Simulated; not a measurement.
# Ba2CaMoO6, PBE: a self-consistent calculation at fixed positions

Program: an electronic-structure code (development build), plane waves with its own PAW datasets. The cell matches entry 1563078 of the Crystallography Open Database, at 1.008 times its volume per atom.

## Input

Lengths are in Å, energies in eV and positions fractional. Keys for the starting density, mixing and convergence are left out.

```yaml
crystal:
  lattice:
    - [0.0, 4.2016, 4.2016]
    - [4.2016, 0.0, 4.2016]
    - [4.2016, 4.2016, 0.0]
  atoms:
    - { symbol: Ba, position: [0.25, 0.25, 0.25] }
    - { symbol: Ba, position: [0.75, 0.75, 0.75] }
    - { symbol: Ca, position: [0.0, 0.0, 0.0] }
    - { symbol: Mo, position: [0.5, 0.5, 0.5] }
    - { symbol: O, position: [0.72814, 0.27186, 0.27186] }
    - { symbol: O, position: [0.27186, 0.72814, 0.27186] }
    - { symbol: O, position: [0.27186, 0.72814, 0.72814] }
    - { symbol: O, position: [0.72814, 0.27186, 0.72814] }
    - { symbol: O, position: [0.27186, 0.27186, 0.72814] }
    - { symbol: O, position: [0.72814, 0.72814, 0.27186] }
kpoints:
  mp_grid: { grid: [4, 4, 4], shift: [0.0, 0.0, 0.0] }
magnetization:
  spin_polarized: false
scf:
  occupations: { method: fermi_dirac }
  lower_state_search: "off"
hamiltonian:
  pseudopotentials: { kind: paw }
  xc: pbe
basis:
  ecutwfc: 420
```

## Result

- Free energy: -22088.6424 eV per cell, -2208.8642 eV per atom (its zero depends on the PAW datasets)
- Energy extrapolated to zero smearing: -22088.6424 eV per cell
- Valence electrons: 80
- k-points at the start of the run: 8
- Spin: not polarised

Electrons near each atom are the smooth valence density's integral over a sphere (radii in Å: Ba 1.40, Ca 1.40, Mo 1.40, O 0.95). The spheres may overlap, only waves up to 11 Å⁻¹ are summed, and the values aren't ionic charges.

| Atom | Electrons |
|---|---|
| Ba 1 | 7.35 |
| Ba 2 | 7.35 |
| Ca 3 | 8.80 |
| Mo 4 | 13.80 |
| O 5 | 5.71 |
| O 6 | 5.71 |
| O 7 | 5.71 |
| O 8 | 5.71 |
| O 9 | 5.71 |
| O 10 | 5.71 |

Long-wave Fourier components of the smooth valence density, as its integral over the cell times exp(-iG·r), in electrons:

| h k l | d, Å | Re | Im |
|---|---|---|---|
| 0 0 1 | 4.852 | -7.40 | 0.00 |
| 0 1 0 | 4.852 | -7.40 | 0.00 |
| 1 0 0 | 4.852 | -7.40 | 0.00 |
| 1 1 1 | 4.852 | -7.40 | 0.00 |
| 0 1 1 | 4.202 | 16.9 | 0.00 |
| 1 0 1 | 4.202 | 16.9 | 0.00 |
| 1 1 0 | 4.202 | 16.9 | 0.00 |
| 0 1 -1 | 2.971 | 11.4 | 0.00 |
| 1 0 -1 | 2.971 | 11.4 | 0.00 |
| 1 1 2 | 2.971 | 11.4 | 0.00 |
| 1 2 1 | 2.971 | 11.4 | 0.00 |
| 1 -1 0 | 2.971 | 11.4 | 0.00 |
| 2 1 1 | 2.971 | 11.4 | 0.00 |
| 0 1 2 | 2.534 | -0.27 | 0.00 |

This state isn't known to be the ground state.
